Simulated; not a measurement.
# Bi2K6, PBE: a self-consistent calculation at fixed positions

Program: an electronic-structure code (development build), plane waves with its own PAW datasets. The cell is strained, with displaced atoms. It was generated, and needn't be a real material.

## Input

Lengths are in Å, energies in eV and positions fractional. Keys for the starting density, mixing and convergence are left out.

```yaml
crystal:
  lattice:
    - [3.349506, 5.482386, -0.00231]
    - [-2.965441, 5.260645, -0.066422]
    - [0.113456, -0.070224, 10.789416]
  atoms:
    - { symbol: Bi, position: [0.376693, 0.302032, 0.246962] }
    - { symbol: Bi, position: [0.716775, 0.67054, 0.746866] }
    - { symbol: K, position: [0.915568, 0.999835, 0.274822] }
    - { symbol: K, position: [0.017416, 0.974764, 0.752326] }
    - { symbol: K, position: [0.299781, 0.412026, 0.623008] }
    - { symbol: K, position: [0.65269, 0.689162, 0.093158] }
    - { symbol: K, position: [0.352504, 0.302251, 0.943046] }
    - { symbol: K, position: [0.701749, 0.603268, 0.431134] }
kpoints:
  mp_grid: { grid: [3, 4, 2], shift: [0.0, 0.0, 0.5] }
magnetization:
  spin_polarized: false
scf:
  occupations: { method: methfessel_paxton, width: 0.0635 }
  lower_state_search: "off"
hamiltonian:
  pseudopotentials: { kind: paw }
  xc: pbe
basis:
  ecutwfc: 420
```

## Result

- Free energy: -34021.8775 eV per cell, -4252.7347 eV per atom (its zero depends on the PAW datasets)
- Energy extrapolated to zero smearing: -34021.8775 eV per cell
- Valence electrons: 84
- k-points at the start of the run: 12
- Spin: not polarised

Electrons near each atom are the smooth valence density's integral over a sphere (radii in Å: Bi 1.40, K 1.40). The spheres may overlap, only waves up to 11 Å⁻¹ are summed, and the values aren't ionic charges.

| Atom | Electrons |
|---|---|
| Bi 1 | 12.90 |
| Bi 2 | 12.89 |
| K 3 | 7.87 |
| K 4 | 7.85 |
| K 5 | 7.83 |
| K 6 | 7.83 |
| K 7 | 7.84 |
| K 8 | 7.83 |

Long-wave Fourier components of the smooth valence density, as the integral over the cell of the density times exp(-iG·r), in electrons:

| h k l | d, Å | Re | Im |
|---|---|---|---|
| 0 0 1 | 10.787 | 0.04 | 0.73 |
| 1 0 0 | 5.610 | -11.1 | 6.53 |
| 0 0 2 | 5.394 | -25.8 | -2.16 |
| 1 1 0 | 5.361 | -13.5 | 7.17 |
| 0 1 0 | 5.272 | -12.4 | 0.70 |
| 1 0 1 | 5.001 | -8.07 | 4.47 |
| 1 0 -1 | 4.953 | -1.37 | -9.76 |
| 1 1 -1 | 4.828 | -12.9 | 3.68 |
| 0 1 -1 | 4.784 | 16.2 | 0.64 |
| 1 1 1 | 4.774 | 4.53 | -0.86 |
| 0 1 1 | 4.691 | -8.20 | -5.24 |
| 1 0 2 | 3.911 | -10.4 | 0.31 |
| 1 0 -2 | 3.865 | -4.00 | -6.56 |
| 1 1 -2 | 3.829 | -5.85 | -10.3 |

This state isn't known to be the ground state.
